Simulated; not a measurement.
# CuC2N2S2, r2SCAN: a self-consistent calculation at fixed positions

Program: an electronic-structure code (development build), plane waves with its own PAW datasets. The cell is a slab in vacuum. It was generated, and needn't be a real material.

## Input

Lengths are in Å, energies in eV and positions fractional. Keys for the starting density, mixing and convergence are left out.

```yaml
crystal:
  lattice:
    - [6.0462, 0.0, 0.0]
    - [0.35447, 3.903945, 0.0]
    - [0.0, 0.0, 13.081612]
  atoms:
    - { symbol: Cu, position: [0.090611, 0.359198, 0.347811] }
    - { symbol: C, position: [0.847385, 0.369196, 0.168387] }
    - { symbol: C, position: [0.255763, 0.94473, 0.148763] }
    - { symbol: "N", position: [0.192909, 0.903168, 0.063369] }
    - { symbol: "N", position: [0.971572, 0.372864, 0.243527] }
    - { symbol: S, position: [0.747856, 0.376341, 0.05572] }
    - { symbol: S, position: [0.3752, 0.942005, 0.253153] }
kpoints:
  mp_grid: { grid: [3, 5, 1], shift: [0.0, 0.5, 0.0] }
magnetization:
  spin_polarized: true
scf:
  occupations: { method: fermi_dirac, width: 0.0226 }
hamiltonian:
  pseudopotentials: { kind: paw }
  xc: r2scan
basis:
  ecutwfc: 500
```

## Result

- Free energy: -9709.1165 eV per cell, -1387.0166 eV per atom (its zero depends on the PAW datasets)
- Energy extrapolated to zero smearing: -9709.1164 eV per cell
- Valence electrons: 49
- k-points at the start of the run: 8
- Spin: collinear
- Total spin moment of the cell: about 1.0 μB

Electrons near each atom are the smooth valence density's integral over a sphere (radii in Å: Cu 1.40, C 1.06, N 1.02, S 1.32). The spheres may overlap, only waves up to 11 Å⁻¹ are summed, and the values aren't ionic charges. The spin moments are the program's own, from other spheres that don't overlap.

| Atom | Electrons | Spin moment, μB |
|---|---|---|
| Cu 1 | 19.22 | 0.18 |
| C 2 | 4.66 | -0.02 |
| C 3 | 4.94 | -0.01 |
| N 4 | 5.15 | 0.05 |
| N 5 | 5.66 | 0.08 |
| S 6 | 5.56 | 0.09 |
| S 7 | 5.78 | 0.07 |

Long-wave Fourier components of the smooth valence density, as the integral over the cell of the density times exp(-iG·r), in electrons:

| h k l | d, Å | Re | Im |
|---|---|---|---|
| 0 0 1 | 13.082 | 3.67 | -36.2 |
| 0 0 2 | 6.541 | -11.5 | 3.66 |
| 1 0 0 | 6.021 | 19.2 | -12.1 |
| 1 0 1 | 5.470 | -16.1 | -10.0 |
| 1 0 -1 | 5.470 | 4.59 | 20.2 |
| 1 0 2 | 4.430 | 1.78 | 15.4 |
| 1 0 -2 | 4.430 | -13.3 | -5.26 |
| 0 0 3 | 4.361 | 13.6 | -4.33 |
| 0 1 0 | 3.904 | -7.98 | -15.1 |
| 0 1 1 | 3.741 | -5.63 | 13.1 |
| 0 1 -1 | 3.741 | 19.3 | -0.55 |
| 1 0 3 | 3.532 | 9.41 | -10.9 |
| 1 0 -3 | 3.532 | 13.0 | -4.58 |
| 1 1 0 | 3.420 | -11.3 | -19.6 |

This state isn't known to be the ground state.
